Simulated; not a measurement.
# F6As2, a composed functional: a self-consistent calculation at fixed positions

Program: an electronic-structure code (development build), plane waves with its own PAW datasets. The cell is a known structure type with other elements put in, at an estimated volume. It was generated, and needn't be a real material.

## Input

Lengths are in Å, energies in eV and positions fractional. Keys for the starting density, mixing and convergence are left out.

```yaml
crystal:
  lattice:
    - [3.026049, 0.0, 0.0]
    - [1.513025, -4.684587, 0.0]
    - [0.0, 0.0, -6.745964]
  atoms:
    - { symbol: F, position: [0.5864, 0.8272, 0.75] }
    - { symbol: F, position: [0.4136, 0.1728, 0.25] }
    - { symbol: F, position: [0.1479, 0.7042, 0.4335] }
    - { symbol: F, position: [0.8521, 0.2958, 0.9335] }
    - { symbol: F, position: [0.8521, 0.2958, 0.5665] }
    - { symbol: F, position: [0.1479, 0.7042, 0.0665] }
    - { symbol: As, position: [0.2432, 0.5136, 0.75] }
    - { symbol: As, position: [0.7568, 0.4864, 0.25] }
kpoints:
  mp_grid: { grid: [6, 4, 3], shift: [0.5, 0.5, 0.0] }
magnetization:
  spin_polarized: false
scf:
  occupations: { method: fermi_dirac }
  lower_state_search: "off"
hamiltonian:
  pseudopotentials: { kind: paw }
  xc: { exchange: { rpbe: 0.4, slater: 0.6 }, correlation: vwn5 }
total_charge: 1
basis:
  ecutwfc: 420
```

## Result

- Free energy: -14474.8950 eV per cell, -1809.3619 eV per atom (its zero depends on the PAW datasets)
- Energy extrapolated to zero smearing: -14474.7995 eV per cell
- Valence electrons: 71
- k-points at the start of the run: 24
- Spin: not polarised

Electrons near each atom are the smooth valence density's integral over a sphere (radii in Å: F 0.96, As 1.40). The spheres may overlap, only waves up to 11 Å⁻¹ are summed, and the values aren't ionic charges.

| Atom | Electrons |
|---|---|
| F 1 | 6.58 |
| F 2 | 6.58 |
| F 3 | 6.59 |
| F 4 | 6.59 |
| F 5 | 6.59 |
| F 6 | 6.59 |
| As 7 | 13.49 |
| As 8 | 13.49 |

Long-wave Fourier components of the smooth valence density, as its integral over the cell times exp(-iG·r), in electrons:

| h k l | d, Å | Re | Im |
|---|---|---|---|
| 0 1 0 | 4.685 | -25.1 | 0.00 |
| 0 1 1 | 3.848 | -3.16 | 0.00 |
| 0 1 -1 | 3.848 | 3.16 | 0.00 |
| 0 0 2 | 3.373 | -16.8 | 0.00 |
| 1 1 0 | 2.880 | 4.39 | 0.00 |
| 1 0 0 | 2.880 | 4.39 | 0.00 |
| 0 1 2 | 2.737 | 9.76 | 0.00 |
| 0 1 -2 | 2.737 | 9.76 | 0.00 |
| 1 1 1 | 2.648 | -6.18 | 0.00 |
| 1 1 -1 | 2.648 | 6.18 | 0.00 |
| 1 0 1 | 2.648 | 6.18 | 0.00 |
| 1 0 -1 | 2.648 | -6.18 | 0.00 |
| 0 2 0 | 2.342 | -4.06 | 0.00 |
| 0 2 1 | 2.213 | -8.36 | 0.00 |

This state isn't known to be the ground state.
